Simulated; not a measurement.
# Sr2F12Pb2, r2SCAN: a self-consistent calculation at fixed positions

Program: an electronic-structure code (development build), plane waves with its own PAW datasets. The cell is strained, with displaced atoms. It was generated, and needn't be a real material.

## Input

Lengths are in Å, energies in eV and positions fractional. Keys for the starting density, mixing and convergence are left out.

```yaml
crystal:
  lattice:
    - [5.148814, 0.012442, -0.026433]
    - [0.012442, 5.165902, -0.031299]
    - [-0.045458, -0.053827, 8.885335]
  atoms:
    - { symbol: Sr, position: [0.999774, 0.00532, 0.002063] }
    - { symbol: Sr, position: [0.011226, 0.99924, 0.49852] }
    - { symbol: F, position: [0.196669, 0.198392, 0.259092] }
    - { symbol: F, position: [0.806328, 0.196025, 0.752909] }
    - { symbol: F, position: [0.801499, 0.804376, 0.25108] }
    - { symbol: F, position: [0.187758, 0.809207, 0.751027] }
    - { symbol: F, position: [0.802313, 0.819047, 0.755141] }
    - { symbol: F, position: [0.189942, 0.809926, 0.249549] }
    - { symbol: F, position: [0.18688, 0.198346, 0.751307] }
    - { symbol: F, position: [0.806919, 0.196127, 0.246556] }
    - { symbol: F, position: [0.001864, 0.492005, 0.500167] }
    - { symbol: F, position: [0.500069, 0.995548, 0.998282] }
    - { symbol: F, position: [0.498834, 0.500223, 0.999259] }
    - { symbol: F, position: [0.499473, 0.501243, 0.501769] }
    - { symbol: Pb, position: [0.506484, 0.501464, 0.248652] }
    - { symbol: Pb, position: [0.500671, 0.498992, 0.745317] }
kpoints:
  mp_grid: { grid: [4, 4, 2], shift: [0.5, 0.0, 0.0] }
magnetization:
  spin_polarized: false
scf:
  occupations: { method: cold, width: 0.0195 }
  lower_state_search: "off"
hamiltonian:
  pseudopotentials: { kind: paw }
  xc: r2scan
basis:
  ecutwfc: 500
```

## Result

- Free energy: -40671.8028 eV per cell, -2541.9877 eV per atom (its zero depends on the PAW datasets)
- Energy extrapolated to zero smearing: -40671.8030 eV per cell
- Valence electrons: 132
- k-points at the start of the run: 16
- Spin: not polarised

Electrons near each atom are the smooth valence density's integral over a sphere (radii in Å: Sr 1.40, F 0.96, Pb 1.40). The spheres may overlap, only waves up to 11 Å⁻¹ are summed, and the values aren't ionic charges.

| Atom | Electrons |
|---|---|
| Sr 1 | 7.96 |
| Sr 2 | 7.96 |
| F 3 | 6.68 |
| F 4 | 6.68 |
| F 5 | 6.69 |
| F 6 | 6.68 |
| F 7 | 6.67 |
| F 8 | 6.68 |
| F 9 | 6.68 |
| F 10 | 6.69 |
| F 11 | 6.69 |
| F 12 | 6.68 |
| F 13 | 6.70 |
| F 14 | 6.71 |
| Pb 15 | 11.75 |
| Pb 16 | 11.74 |

Long-wave Fourier components of the smooth valence density, as the integral over the cell of the density times exp(-iG·r), in electrons:

| h k l | d, Å | Re | Im |
|---|---|---|---|
| 0 0 1 | 8.884 | -0.08 | 0.00 |
| 0 1 0 | 5.166 | -1.82 | -0.71 |
| 1 0 0 | 5.149 | -1.72 | 0.12 |
| 0 1 -1 | 4.489 | 13.2 | 0.15 |
| 1 0 -1 | 4.474 | -13.2 | 1.03 |
| 0 1 1 | 4.442 | 13.8 | 0.79 |
| 0 0 2 | 4.442 | -31.8 | 0.59 |
| 1 0 1 | 4.435 | -12.7 | 1.30 |
| 1 1 0 | 3.655 | 34.0 | -1.25 |
| 1 -1 0 | 3.638 | 34.2 | 0.71 |
| 1 1 -1 | 3.399 | 0.96 | 0.09 |
| 0 1 -2 | 3.388 | -0.94 | -1.11 |
| 1 0 -2 | 3.381 | -1.18 | -2.04 |
| 1 -1 1 | 3.368 | -1.49 | 0.41 |

This state isn't known to be the ground state.
